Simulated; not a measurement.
# Ge4Zr2, PBEsol with spin-orbit coupling: a self-consistent calculation at fixed positions

Program: an electronic-structure code (development build), plane waves with its own PAW datasets. The cell matches entry 2310672 of the Crystallography Open Database, at 0.983 times its volume per atom.

## Input

Lengths are in Å, energies in eV and positions fractional. Keys for the starting density, mixing and convergence are left out.

```yaml
crystal:
  lattice:
    - [3.768083, 0.0, 0.0]
    - [1.884042, -7.445577, 0.0]
    - [0.0, 0.0, -3.739544]
  atoms:
    - { symbol: Ge, position: [0.75, 0.5, 0.75] }
    - { symbol: Ge, position: [0.25, 0.5, 0.25] }
    - { symbol: Zr, position: [0.106, 0.788, 0.75] }
    - { symbol: Zr, position: [0.894, 0.212, 0.25] }
    - { symbol: Ge, position: [0.441, 0.118, 0.75] }
    - { symbol: Ge, position: [0.559, 0.882, 0.25] }
kpoints:
  mp_grid: { grid: [5, 3, 5], shift: [0.5, 0.0, 0.0] }
magnetization:
  noncollinear: true
  spin_orbit: true
scf:
  occupations: { method: fermi_dirac, width: 0.0402 }
hamiltonian:
  pseudopotentials: { kind: paw_fr }
  xc: pbesol
basis:
  ecutwfc: 420
```

## Result

- Free energy: -25277.5329 eV per cell, -4212.9221 eV per atom (its zero depends on the PAW datasets)
- Energy extrapolated to zero smearing: -25277.5299 eV per cell
- Valence electrons: 80
- k-points at the start of the run: 24
- Spin: spinor wavefunctions, with every site's spin moment under 0.01 μB

Electrons near each atom are the smooth valence density's integral over a sphere (radii in Å: Ge 1.40, Zr 1.40). The spheres may overlap, only waves up to 11 Å⁻¹ are summed, and the values aren't ionic charges.

| Atom | Electrons |
|---|---|
| Ge 1 | 13.15 |
| Ge 2 | 13.15 |
| Zr 3 | 10.18 |
| Zr 4 | 10.18 |
| Ge 5 | 13.23 |
| Ge 6 | 13.23 |

Long-wave Fourier components of the smooth valence density, as its integral over the cell times exp(-iG·r), in electrons:

| h k l | d, Å | Re | Im |
|---|---|---|---|
| 0 1 0 | 7.446 | -1.88 | 0.00 |
| 0 2 0 | 3.723 | 10.3 | 0.00 |
| 1 0 0 | 3.653 | -8.52 | 0.00 |
| 1 1 0 | 3.653 | -8.51 | 0.00 |
| 0 1 1 | 3.342 | 0.94 | 0.00 |
| 0 1 -1 | 3.342 | -0.94 | 0.00 |
| 1 2 0 | 3.001 | -13.5 | 0.00 |
| 1 -1 0 | 3.001 | -13.5 | 0.00 |
| 0 2 1 | 2.638 | 13.3 | 0.00 |
| 0 2 -1 | 2.638 | -13.3 | 0.00 |
| 1 0 1 | 2.613 | -5.26 | 0.00 |
| 1 0 -1 | 2.613 | 5.26 | 0.00 |
| 1 1 1 | 2.613 | 5.26 | 0.00 |
| 1 1 -1 | 2.613 | -5.26 | 0.00 |

This state isn't known to be the ground state.
